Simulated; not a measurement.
# HoBrOH2, r2SCAN: a self-consistent calculation at fixed positions

Program: an electronic-structure code (development build), plane waves with its own PAW datasets. The system is an isolated atom, molecule or cluster in a periodic box.

## Input

Lengths are in Å, energies in eV and positions fractional. Keys for the starting density, mixing and convergence are left out.

```yaml
crystal:
  lattice:
    - [14.718026, 0.0, 0.0]
    - [0.0, 14.718026, 0.0]
    - [0.0, 0.0, 14.718026]
  atoms:
    - { symbol: Ho, position: [0.5, 0.5, 0.5] }
    - { symbol: Br, position: [0.678648675, 0.5, 0.623934038] }
    - { symbol: O, position: [0.35606928, 0.5, 0.599849133] }
    - { symbol: H, position: [0.353631643, 0.5, 0.665709616] }
    - { symbol: H, position: [0.293525755, 0.5, 0.579068066] }
kpoints:
  mp_grid: { grid: [1, 1, 1], shift: [0.0, 0.0, 0.0] }
magnetization:
  spin_polarized: false
scf:
  occupations: { method: gaussian, width: 0.0513 }
hamiltonian:
  pseudopotentials: { kind: paw }
  xc: r2scan
basis:
  ecutwfc: 500
```

## Result

- Free energy: -14721.0418 eV per cell, -2944.2084 eV per atom (its zero depends on the PAW datasets)
- Energy extrapolated to zero smearing: -14721.0126 eV per cell
- Valence electrons: 36
- k-points at the start of the run: 1
- Spin: not polarised

Electrons near each atom are the smooth valence density's integral over a sphere (radii in Å: Ho 1.40, Br 1.40, O 0.95, H 0.66). The spheres may overlap, only waves up to 11 Å⁻¹ are summed, and the values aren't ionic charges.

| Atom | Electrons |
|---|---|
| Ho 1 | 18.77 |
| Br 2 | 6.02 |
| O 3 | 6.00 |
| H 4 | 1.03 |
| H 5 | 1.03 |

Long-wave Fourier components of the smooth valence density, as its integral over the cell times exp(-iG·r), in electrons:

| h k l | d, Å | Re | Im |
|---|---|---|---|
| 0 0 1 | 14.718 | -31.4 | 9.65 |
| 0 1 0 | 14.718 | -35.1 | 0.00 |
| 1 0 0 | 14.718 | -27.8 | 0.27 |
| 0 1 1 | 10.407 | 30.6 | -9.38 |
| 0 1 -1 | 10.407 | 30.6 | 9.38 |
| 1 0 1 | 10.407 | 24.5 | -4.37 |
| 1 0 -1 | 10.407 | 26.1 | 5.21 |
| 1 1 0 | 10.407 | 27.1 | -0.11 |
| 1 -1 0 | 10.407 | 27.1 | -0.11 |
| 1 1 1 | 8.498 | -24.1 | 4.16 |
| 1 1 -1 | 8.498 | -25.4 | -5.18 |
| 1 -1 1 | 8.498 | -24.1 | 4.16 |
| 1 -1 -1 | 8.498 | -25.4 | -5.18 |
| 0 0 2 | 7.359 | 20.8 | -13.2 |

This state isn't known to be the ground state.
